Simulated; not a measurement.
# InYbNi2, r2SCAN: a self-consistent calculation at fixed positions

Program: an electronic-structure code (development build), plane waves with its own PAW datasets. The cell is a known structure type with other elements put in, then strained and with its atoms displaced. It was generated, and needn't be a real material.

## Input

Lengths are in Å, energies in eV and positions fractional. Keys for the starting density, mixing and convergence are left out.

```yaml
crystal:
  lattice:
    - [-0.049886, 3.025573, 3.234186]
    - [2.99467, -0.084685, 3.268985]
    - [2.915307, 2.981009, -0.005322]
  atoms:
    - { symbol: In, position: [0.025673, 0.009007, 0.997695] }
    - { symbol: Yb, position: [0.548863, 0.507031, 0.513804] }
    - { symbol: Ni, position: [0.303047, 0.1975, 0.28299] }
    - { symbol: Ni, position: [0.756221, 0.754048, 0.764595] }
kpoints:
  mp_grid: { grid: [5, 5, 5], shift: [0.5, 0.5, 0.0] }
magnetization:
  spin_polarized: false
scf:
  occupations: { method: fermi_dirac }
  lower_state_search: standard
hamiltonian:
  pseudopotentials: { kind: paw }
  xc: r2scan
basis:
  ecutwfc: 500
```

## Result

- Free energy: -31108.6714 eV per cell, -7777.1679 eV per atom (its zero depends on the PAW datasets)
- Energy extrapolated to zero smearing: -31108.5739 eV per cell
- Valence electrons: 73
- k-points at the start of the run: 63
- Spin: not polarised

Electrons near each atom are the smooth valence density's integral over a sphere (radii in Å: In 1.40, Yb 1.40, Ni 1.38). The spheres may overlap, only waves up to 11 Å⁻¹ are summed, and the values aren't ionic charges.

| Atom | Electrons |
|---|---|
| In 1 | 11.88 |
| Yb 2 | 22.46 |
| Ni 3 | 17.87 |
| Ni 4 | 17.85 |

Long-wave Fourier components of the smooth valence density, as its integral over the cell times exp(-iG·r), in electrons:

| h k l | d, Å | Re | Im |
|---|---|---|---|
| 0 1 0 | 3.643 | -4.21 | 1.11 |
| 1 0 0 | 3.591 | -12.9 | 4.88 |
| 0 0 1 | 3.514 | -10.9 | 1.93 |
| 1 1 1 | 3.507 | -7.01 | 5.72 |
| 1 1 0 | 3.254 | -4.25 | -6.74 |
| 1 0 1 | 3.043 | -2.55 | 1.41 |
| 0 1 1 | 2.978 | -3.31 | -2.53 |
| 0 1 -1 | 2.237 | 39.9 | 6.80 |
| 2 1 1 | 2.209 | 35.5 | -18.8 |
| 1 2 1 | 2.207 | 39.2 | -8.12 |
| 1 0 -1 | 2.187 | 40.3 | -4.57 |
| 1 -1 0 | 2.175 | 37.8 | -11.0 |
| 1 1 2 | 2.084 | 36.1 | -14.2 |
| 1 2 0 | 1.954 | -10.5 | 2.70 |

This state isn't known to be the ground state.
